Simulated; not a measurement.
# Ni2SnCu, r2SCAN: a self-consistent calculation at fixed positions

Program: an electronic-structure code (development build), plane waves with its own PAW datasets. The cell is a known structure type with other elements put in, at an estimated volume. It was generated, and needn't be a real material.

## Input

Lengths are in Å, energies in eV and positions fractional. Keys for the starting density, mixing and convergence are left out.

```yaml
crystal:
  lattice:
    - [0.0, 3.007447, 3.007447]
    - [3.007447, 0.0, 3.007447]
    - [3.007447, 3.007447, 0.0]
  atoms:
    - { symbol: Ni, position: [0.25, 0.25, 0.25] }
    - { symbol: Ni, position: [0.75, 0.75, 0.75] }
    - { symbol: Sn, position: [0.5, 0.5, 0.5] }
    - { symbol: Cu, position: [0.0, 0.0, 0.0] }
kpoints:
  mp_grid: { grid: [5, 5, 5], shift: [0.0, 0.0, 0.0] }
magnetization:
  spin_polarized: false
scf:
  occupations: { method: fermi_dirac, width: 0.0637 }
  lower_state_search: "off"
hamiltonian:
  pseudopotentials: { kind: paw }
  xc: r2scan
basis:
  ecutwfc: 500
```

## Result

- Free energy: -24360.8348 eV per cell, -6090.2087 eV per atom (its zero depends on the PAW datasets)
- Energy extrapolated to zero smearing: -24360.8255 eV per cell
- Valence electrons: 69
- k-points at the start of the run: 10
- Spin: not polarised

Electrons near each atom are the smooth valence density's integral over a sphere (radii in Å: Ni 1.38, Sn 1.40, Cu 1.40). The spheres may overlap, only waves up to 11 Å⁻¹ are summed, and the values aren't ionic charges.

| Atom | Electrons |
|---|---|
| Ni 1 | 17.79 |
| Ni 2 | 17.79 |
| Sn 3 | 12.54 |
| Cu 4 | 18.72 |

Long-wave Fourier components of the smooth valence density, as its integral over the cell times exp(-iG·r), in electrons:

| h k l | d, Å | Re | Im |
|---|---|---|---|
| 0 0 1 | 3.473 | 6.35 | 0.00 |
| 0 1 0 | 3.473 | 6.35 | 0.00 |
| 1 0 0 | 3.473 | 6.35 | 0.00 |
| 1 1 1 | 3.473 | 6.35 | 0.00 |
| 0 1 1 | 3.007 | -4.59 | 0.00 |
| 1 0 1 | 3.007 | -4.59 | 0.00 |
| 1 1 0 | 3.007 | -4.59 | 0.00 |
| 0 1 -1 | 2.127 | 39.6 | 0.00 |
| 1 0 -1 | 2.127 | 39.6 | 0.00 |
| 1 1 2 | 2.127 | 39.6 | 0.00 |
| 1 2 1 | 2.127 | 39.6 | 0.00 |
| 1 -1 0 | 2.127 | 39.6 | 0.00 |
| 2 1 1 | 2.127 | 39.6 | 0.00 |
| 0 1 2 | 1.814 | 5.96 | 0.00 |

This state isn't known to be the ground state.
